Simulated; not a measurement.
# Pb3Th, a composed functional: a self-consistent calculation at fixed positions

Program: an electronic-structure code (development build), plane waves with its own PAW datasets. The cell is a known structure type with other elements put in, at an estimated volume, with no exact symmetry. It was generated, and needn't be a real material.

## Input

Lengths are in Å, energies in eV and positions fractional. Keys for the starting density, mixing and convergence are left out.

```yaml
crystal:
  lattice:
    - [4.89695702, -0.0611554, -0.06600738]
    - [-0.0611554, 4.76612833, -0.03757186]
    - [-0.06600738, -0.03757186, 4.78805997]
  atoms:
    - { symbol: Pb, position: [0.977714, 0.493192, 0.471716] }
    - { symbol: Pb, position: [0.435349, 0.981443, 0.505719] }
    - { symbol: Pb, position: [0.459281, 0.493826, 0.030688] }
    - { symbol: Th, position: [0.055917, 0.035971, 0.006288] }
kpoints:
  mp_grid: { grid: [4, 4, 4], shift: [0.0, 0.5, 0.5] }
magnetization:
  spin_polarized: false
scf:
  occupations: { method: fermi_dirac, width: 0.0217 }
  lower_state_search: "off"
hamiltonian:
  pseudopotentials: { kind: paw }
  xc:
    exchange: { pbe: { weight: 1.0, kappa: 0.888, mu: 0.2556 } }
    correlation: lda
basis:
  ecutwfc: 420
```

## Result

- Free energy: -49615.4881 eV per cell, -12403.8720 eV per atom (its zero depends on the PAW datasets)
- Energy extrapolated to zero smearing: -49615.4836 eV per cell
- Valence electrons: 54
- k-points at the start of the run: 32
- Spin: not polarised

Electrons near each atom are the smooth valence density's integral over a sphere (radii in Å: Pb 1.40, Th 1.40). The spheres may overlap, only waves up to 11 Å⁻¹ are summed, and the values aren't ionic charges.

| Atom | Electrons |
|---|---|
| Pb 1 | 12.21 |
| Pb 2 | 12.25 |
| Pb 3 | 12.25 |
| Th 4 | 8.70 |

Long-wave Fourier components of the smooth valence density, as its integral over the cell times exp(-iG·r), in electrons:

| h k l | d, Å | Re | Im |
|---|---|---|---|
| 1 0 0 | 4.894 | -2.59 | -8.16 |
| 0 0 1 | 4.786 | -3.29 | -3.84 |
| 0 1 0 | 4.764 | -3.51 | -1.31 |
| 1 0 -1 | 3.470 | -3.92 | -1.33 |
| 1 -1 0 | 3.459 | -3.54 | -2.14 |
| 0 1 -1 | 3.405 | -3.54 | -5.28 |
| 1 0 1 | 3.376 | -4.28 | -2.05 |
| 1 1 0 | 3.371 | -3.68 | -6.00 |
| 0 1 1 | 3.350 | -4.03 | 1.17 |
| 1 -1 -1 | 2.814 | 23.4 | 4.17 |
| 1 1 -1 | 2.796 | 21.8 | 5.25 |
| 1 -1 1 | 2.793 | 23.6 | 3.22 |
| 1 1 1 | 2.717 | 21.3 | 4.40 |
| 2 0 0 | 2.447 | 16.5 | 7.22 |

This state isn't known to be the ground state.
